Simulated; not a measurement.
# AuIn, r2SCAN: a self-consistent calculation at fixed positions

Program: an electronic-structure code (development build), plane waves with its own PAW datasets. The system is an isolated atom, molecule or cluster in a periodic box.

## Input

Lengths are in Å, energies in eV and positions fractional. Keys for the starting density, mixing and convergence are left out.

```yaml
crystal:
  lattice:
    - [12.866143, 0.0, 0.0]
    - [0.0, 11.339611, 0.0]
    - [0.0, 0.0, 13.081231]
  atoms:
    - { symbol: Au, position: [0.956881, 0.772447, 0.948698] }
    - { symbol: In, position: [0.053652, 0.616336, 0.857377] }
kpoints:
  mp_grid: { grid: [1, 1, 1], shift: [0.0, 0.0, 0.0] }
magnetization:
  spin_polarized: false
scf:
  occupations: { method: fermi_dirac, width: 0.0618 }
  lower_state_search: "off"
hamiltonian:
  pseudopotentials: { kind: paw }
  xc: r2scan
basis:
  ecutwfc: 500
```

## Result

- Free energy: -18772.7129 eV per cell, -9386.3565 eV per atom (its zero depends on the PAW datasets)
- Energy extrapolated to zero smearing: -18772.7129 eV per cell
- Valence electrons: 32
- k-points at the start of the run: 1
- Spin: not polarised

Electrons near each atom are the smooth valence density's integral over a sphere (radii in Å: Au 1.40, In 1.40). The spheres may overlap, only waves up to 11 Å⁻¹ are summed, and the values aren't ionic charges.

| Atom | Electrons |
|---|---|
| Au 1 | 17.84 |
| In 2 | 11.37 |

Long-wave Fourier components of the smooth valence density, as its integral over the cell times exp(-iG·r), in electrons:

| h k l | d, Å | Re | Im |
|---|---|---|---|
| 0 0 1 | 13.081 | 25.4 | 15.6 |
| 1 0 0 | 12.866 | 29.6 | 0.88 |
| 0 1 0 | 11.340 | -6.51 | 26.4 |
| 1 0 1 | 9.173 | 25.2 | 16.5 |
| 1 0 -1 | 9.173 | 22.0 | -12.2 |
| 0 1 1 | 8.568 | -14.9 | 15.7 |
| 0 1 -1 | 8.568 | 8.67 | 27.9 |
| 1 1 0 | 8.507 | -8.05 | 28.2 |
| 1 -1 0 | 8.507 | -3.67 | -20.9 |
| 1 1 1 | 7.132 | -18.9 | 17.6 |
| 1 1 -1 | 7.132 | 7.75 | 27.7 |
| 1 -1 1 | 7.132 | 8.47 | -24.0 |
| 1 -1 -1 | 7.132 | -8.33 | -12.0 |
| 0 0 2 | 6.541 | 11.2 | 21.3 |

This state isn't known to be the ground state.
